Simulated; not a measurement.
# H8N4Na4, PBE: a self-consistent calculation at fixed positions

Program: an electronic-structure code (development build), plane waves with its own PAW datasets. The cell is strained, with displaced atoms. It was generated, and needn't be a real material.

## Input

Lengths are in Å, energies in eV and positions fractional. Keys for the starting density, mixing and convergence are left out.

```yaml
crystal:
  lattice:
    - [-4.459355, 0.067087, 4.10032]
    - [4.572229, 0.007323, 4.225629]
    - [0.021524, 5.275188, 4.211234]
  atoms:
    - { symbol: H, position: [0.328327, 0.414003, 0.882595] }
    - { symbol: H, position: [0.295284, 0.215629, 0.115148] }
    - { symbol: H, position: [0.59004, 0.670467, 0.104482] }
    - { symbol: H, position: [0.790353, 0.709056, 0.880344] }
    - { symbol: H, position: [0.421052, 0.835179, 0.613696] }
    - { symbol: H, position: [0.457369, 0.032304, 0.380634] }
    - { symbol: H, position: [0.159548, 0.575983, 0.386783] }
    - { symbol: H, position: [0.966948, 0.548898, 0.615601] }
    - { symbol: "N", position: [0.239061, 0.233564, 0.000478] }
    - { symbol: "N", position: [0.759756, 0.766831, 0.000343] }
    - { symbol: "N", position: [0.523324, 0.018432, 0.491732] }
    - { symbol: "N", position: [0.980794, 0.483863, 0.505487] }
    - { symbol: Na, position: [0.855157, 0.85227, 0.291215] }
    - { symbol: Na, position: [0.145634, 0.144602, 0.713758] }
    - { symbol: Na, position: [0.900173, 0.397777, 0.20681] }
    - { symbol: Na, position: [0.598378, 0.09967, 0.792751] }
kpoints:
  mp_grid: { grid: [4, 4, 4], shift: [0.5, 0.0, 0.5] }
magnetization:
  spin_polarized: false
scf:
  occupations: { method: fermi_dirac }
  lower_state_search: "off"
hamiltonian:
  pseudopotentials: { kind: paw }
  xc: pbe
basis:
  ecutwfc: 420
```

## Result

- Free energy: -7612.9909 eV per cell, -475.8119 eV per atom (its zero depends on the PAW datasets)
- Energy extrapolated to zero smearing: -7612.9909 eV per cell
- Valence electrons: 64
- k-points at the start of the run: 32
- Spin: not polarised

Electrons near each atom are the smooth valence density's integral over a sphere (radii in Å: H 0.66, N 1.02, Na 1.40). The spheres may overlap, only waves up to 11 Å⁻¹ are summed, and the values aren't ionic charges.

| Atom | Electrons |
|---|---|
| H 1 | 1.06 |
| H 2 | 1.13 |
| H 3 | 1.21 |
| H 4 | 1.06 |
| H 5 | 1.00 |
| H 6 | 1.08 |
| H 7 | 1.11 |
| H 8 | 1.08 |
| N 9 | 5.36 |
| N 10 | 5.39 |
| N 11 | 5.30 |
| N 12 | 5.36 |
| Na 13 | 8.34 |
| Na 14 | 8.33 |
| Na 15 | 8.32 |
| Na 16 | 8.35 |

Long-wave Fourier components of the smooth valence density, as its integral over the cell times exp(-iG·r), in electrons:

| h k l | d, Å | Re | Im |
|---|---|---|---|
| 0 1 1 | 5.349 | 9.50 | 9.03 |
| 0 1 0 | 5.329 | 9.40 | -9.01 |
| 1 0 1 | 5.282 | 9.18 | -9.67 |
| 0 0 1 | 5.237 | 0.44 | 0.02 |
| 1 0 0 | 5.180 | 9.01 | 9.21 |
| 1 -1 0 | 4.514 | 0.02 | 0.03 |
| 1 1 1 | 4.161 | -0.07 | -0.41 |
| 1 -1 1 | 3.443 | 12.3 | 0.18 |
| 1 -1 -1 | 3.396 | 12.0 | -0.09 |
| 1 1 2 | 3.288 | -24.2 | -0.05 |
| 1 1 0 | 3.229 | -25.4 | 0.11 |
| 0 2 1 | 3.103 | 9.75 | 0.29 |
| 1 0 2 | 3.052 | -11.7 | -11.6 |
| 0 1 2 | 3.048 | -11.7 | 12.6 |

This state isn't known to be the ground state.
